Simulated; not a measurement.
# Tl3Sc9B3, a composed functional: a self-consistent calculation at fixed positions

Program: an electronic-structure code (development build), plane waves with its own PAW datasets. The cell is a slab in vacuum. It was generated, and needn't be a real material.

## Input

Lengths are in Å, energies in eV and positions fractional. Keys for the starting density, mixing and convergence are left out.

```yaml
crystal:
  lattice:
    - [4.585521, 0.0, 0.0]
    - [0.013147, -6.491393, 0.0]
    - [0.0, 0.0, 25.12740885]
  atoms:
    - { symbol: Tl, position: [0.979004, 0.860133, 0.34264669] }
    - { symbol: Tl, position: [0.017799, 0.365877, 0.46180216] }
    - { symbol: Tl, position: [0.10386, 0.905775, 0.60604953] }
    - { symbol: Sc, position: [0.527699, 0.170227, 0.4064109] }
    - { symbol: Sc, position: [0.488934, 0.633489, 0.54278356] }
    - { symbol: Sc, position: [0.448171, 0.124235, 0.65324668] }
    - { symbol: Sc, position: [0.954529, 0.378137, 0.33827603] }
    - { symbol: Sc, position: [0.013388, 0.872524, 0.46815658] }
    - { symbol: Sc, position: [0.004561, 0.39426, 0.59730892] }
    - { symbol: Sc, position: [0.468027, 0.563349, 0.40999231] }
    - { symbol: Sc, position: [0.505113, 0.10982, 0.52875458] }
    - { symbol: Sc, position: [0.543933, 0.613039, 0.66172398] }
    - { symbol: B, position: [0.456361, 0.394512, 0.34090282] }
    - { symbol: B, position: [0.557459, 0.849321, 0.46403788] }
    - { symbol: B, position: [0.530238, 0.38472, 0.59319164] }
kpoints:
  mp_grid: { grid: [4, 3, 1], shift: [0.5, 0.5, 0.0] }
magnetization:
  spin_polarized: false
scf:
  occupations: { method: fermi_dirac, width: 0.039 }
  lower_state_search: "off"
hamiltonian:
  pseudopotentials: { kind: paw }
  xc: { exchange: b88, correlation: lda }
efield:
  axis: 3
  dipole_correction: true
  amplitude: -0.092
basis:
  ecutwfc: 420
```

## Result

- Free energy: -54693.8706 eV per cell, -3646.2580 eV per atom (its zero depends on the PAW datasets)
- Energy extrapolated to zero smearing: -54693.8527 eV per cell
- Valence electrons: 147
- k-points at the start of the run: 6
- Spin: not polarised

Electrons near each atom are the smooth valence density's integral over a sphere (radii in Å: Tl 1.40, Sc 1.40, B 1.15). The spheres may overlap, only waves up to 11 Å⁻¹ are summed, and the values aren't ionic charges.

| Atom | Electrons |
|---|---|
| Tl 1 | 11.29 |
| Tl 2 | 11.58 |
| Tl 3 | 11.63 |
| Sc 4 | 9.79 |
| Sc 5 | 9.80 |
| Sc 6 | 9.74 |
| Sc 7 | 9.64 |
| Sc 8 | 9.72 |
| Sc 9 | 9.70 |
| Sc 10 | 9.96 |
| Sc 11 | 9.64 |
| Sc 12 | 9.55 |
| B 13 | 2.86 |
| B 14 | 2.93 |
| B 15 | 3.16 |

Long-wave Fourier components of the smooth valence density, as its integral over the cell times exp(-iG·r), in electrons:

| h k l | d, Å | Re | Im |
|---|---|---|---|
| 0 0 1 | 25.127 | -113 | -1.37 |
| 0 0 2 | 12.564 | 39.5 | 0.75 |
| 0 0 3 | 8.376 | 20.4 | 0.71 |
| 0 1 0 | 6.491 | -5.13 | -4.66 |
| 0 1 1 | 6.285 | 0.53 | 7.07 |
| 0 1 -1 | 6.285 | 5.65 | 0.68 |
| 0 0 4 | 6.282 | -33.6 | 0.44 |
| 0 1 2 | 5.767 | 4.80 | -6.32 |
| 0 1 -2 | 5.767 | -2.56 | 2.92 |
| 0 1 3 | 5.131 | -7.25 | 2.10 |
| 0 1 -3 | 5.131 | -0.85 | -4.69 |
| 0 0 5 | 5.026 | 11.3 | -5.47 |
| 1 0 0 | 4.585 | -4.09 | -4.72 |
| 0 1 4 | 4.514 | 6.79 | 3.79 |

This state isn't known to be the ground state.
